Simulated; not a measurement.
# Cl2B2N2H10, r2SCAN: a self-consistent calculation at fixed positions

Program: an electronic-structure code (development build), plane waves with its own PAW datasets. The cell is a slab in vacuum. It was generated, and needn't be a real material.

## Input

Lengths are in Å, energies in eV and positions fractional. Keys for the starting density, mixing and convergence are left out.

```yaml
crystal:
  lattice:
    - [8.287687, 0.0, 0.0]
    - [-2.1e-05, -4.471364, 0.0]
    - [0.0, 0.0, 20.04489476]
  atoms:
    - { symbol: Cl, position: [0.154484, 0.366036, 0.42404812] }
    - { symbol: Cl, position: [0.654408, 0.76292, 0.57595188] }
    - { symbol: B, position: [0.974324, 0.194535, 0.46840951] }
    - { symbol: B, position: [0.471418, 0.930113, 0.5320247] }
    - { symbol: "N", position: [0.047428, 0.967726, 0.52220286] }
    - { symbol: "N", position: [0.54992, 0.150475, 0.47744409] }
    - { symbol: H, position: [0.907541, 0.367128, 0.49240272] }
    - { symbol: H, position: [0.40729, 0.74395, 0.50686943] }
    - { symbol: H, position: [0.909197, 0.05742, 0.43097611] }
    - { symbol: H, position: [0.411543, 0.070688, 0.57016503] }
    - { symbol: H, position: [0.952579, 0.875687, 0.54627221] }
    - { symbol: H, position: [0.454635, 0.249381, 0.45137273] }
    - { symbol: H, position: [0.114314, 0.805684, 0.50262194] }
    - { symbol: H, position: [0.615023, 0.316439, 0.49835271] }
    - { symbol: H, position: [0.114527, 0.076495, 0.55660437] }
    - { symbol: H, position: [0.615932, 0.034763, 0.44301999] }
kpoints:
  mp_grid: { grid: [2, 4, 1], shift: [0.5, 0.5, 0.0] }
magnetization:
  spin_polarized: false
scf:
  occupations: { method: gaussian, width: 0.0154 }
  lower_state_search: "off"
hamiltonian:
  pseudopotentials: { kind: paw }
  xc: r2scan
efield:
  axis: 3
  dipole_correction: true
  amplitude: -0.002
basis:
  ecutwfc: 500
```

## Result

- Free energy: -3416.2774 eV per cell, -213.5173 eV per atom (its zero depends on the PAW datasets)
- Energy extrapolated to zero smearing: -3416.2774 eV per cell
- Valence electrons: 40
- k-points at the start of the run: 4
- Spin: not polarised

Electrons near each atom are the smooth valence density's integral over a sphere (radii in Å: Cl 1.28, B 1.15, N 1.02, H 0.66). The spheres may overlap, only waves up to 11 Å⁻¹ are summed, and the values aren't ionic charges.

| Atom | Electrons |
|---|---|
| Cl 1 | 6.31 |
| Cl 2 | 6.31 |
| B 3 | 3.85 |
| B 4 | 3.77 |
| N 5 | 5.65 |
| N 6 | 5.59 |
| H 7 | 0.93 |
| H 8 | 0.88 |
| H 9 | 0.89 |
| H 10 | 0.88 |
| H 11 | 0.96 |
| H 12 | 0.90 |
| H 13 | 0.99 |
| H 14 | 0.96 |
| H 15 | 0.97 |
| H 16 | 0.94 |

Long-wave Fourier components of the smooth valence density, as its integral over the cell times exp(-iG·r), in electrons:

| h k l | d, Å | Re | Im |
|---|---|---|---|
| 0 0 1 | 20.045 | -37.3 | -0.01 |
| 0 0 2 | 10.022 | 29.9 | 0.02 |
| 1 0 0 | 8.288 | 0.04 | 0.06 |
| 1 0 1 | 7.659 | -3.65 | -3.12 |
| 1 0 -1 | 7.659 | 3.56 | 3.01 |
| 0 0 3 | 6.682 | -20.2 | -0.03 |
| 1 0 2 | 6.387 | 5.94 | 5.02 |
| 1 0 -2 | 6.387 | -5.80 | -4.92 |
| 1 0 3 | 5.202 | -6.17 | -5.11 |
| 1 0 -3 | 5.202 | 5.97 | 5.01 |
| 0 0 4 | 5.011 | 10.6 | 0.04 |
| 0 1 0 | 4.471 | 8.93 | -3.47 |
| 0 1 1 | 4.364 | -14.4 | 5.79 |
| 0 1 -1 | 4.364 | -3.21 | 1.08 |

This state isn't known to be the ground state.
